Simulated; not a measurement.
# Mn2O2, PBE: a self-consistent calculation at fixed positions

Program: an electronic-structure code (development build), plane waves with its own PAW datasets. The cell is a crystal's, with a point defect. It was generated, and needn't be a real material.

## Input

Lengths are in Å, energies in eV and positions fractional. Keys for the starting density, mixing and convergence are left out.

```yaml
crystal:
  lattice:
    - [-2.172775, 4.381865, 2.213384]
    - [2.238726, 0.023928, 2.231479]
    - [2.241917, 2.215135, 0.020738]
  atoms:
    - { symbol: Mn, position: [0.988247, 0.062184, 0.981221] }
    - { symbol: O, position: [0.512349, 0.541853, 0.949513] }
    - { symbol: Mn, position: [0.288385, 0.774797, 0.480419] }
    - { symbol: O, position: [0.762898, 0.244454, 0.49384] }
kpoints:
  mp_grid: { grid: [4, 7, 7], shift: [0.5, 0.5, 0.0] }
magnetization:
  spin_polarized: false
scf:
  occupations: { method: fermi_dirac }
  lower_state_search: "off"
hamiltonian:
  pseudopotentials: { kind: paw }
  xc: pbe
basis:
  ecutwfc: 420
```

## Result

- Free energy: -8926.6155 eV per cell, -2231.6539 eV per atom (its zero depends on the PAW datasets)
- Energy extrapolated to zero smearing: -8926.4736 eV per cell
- Valence electrons: 42
- k-points at the start of the run: 98
- Spin: not polarised

Electrons near each atom are the smooth valence density's integral over a sphere (radii in Å: Mn 1.40, O 0.95). The spheres may overlap, only waves up to 11 Å⁻¹ are summed, and the values aren't ionic charges.

| Atom | Electrons |
|---|---|
| Mn 1 | 14.66 |
| O 2 | 5.46 |
| Mn 3 | 14.66 |
| O 4 | 5.46 |

Long-wave Fourier components of the smooth valence density, as its integral over the cell times exp(-iG·r), in electrons:

| h k l | d, Å | Re | Im |
|---|---|---|---|
| 1 0 0 | 5.068 | 4.90 | -5.85 |
| 0 1 1 | 2.701 | 4.59 | -8.37 |
| 0 1 0 | 2.674 | 6.49 | 2.78 |
| 1 0 1 | 2.659 | 6.42 | 6.32 |
| 1 1 1 | 2.584 | 0.14 | 0.51 |
| 0 0 1 | 2.553 | -0.20 | 1.15 |
| 1 -1 0 | 2.547 | -0.97 | 6.03 |
| 2 0 0 | 2.534 | 0.91 | 5.40 |
| 1 -1 -1 | 2.224 | 22.5 | 0.13 |
| 1 1 0 | 2.216 | 21.9 | -7.00 |
| 2 0 1 | 2.197 | 22.1 | -0.60 |
| 2 1 1 | 2.040 | 7.95 | 2.90 |
| 1 0 -1 | 2.027 | 7.04 | 4.86 |
| 2 -1 0 | 2.015 | 5.28 | 7.72 |

This state isn't known to be the ground state.
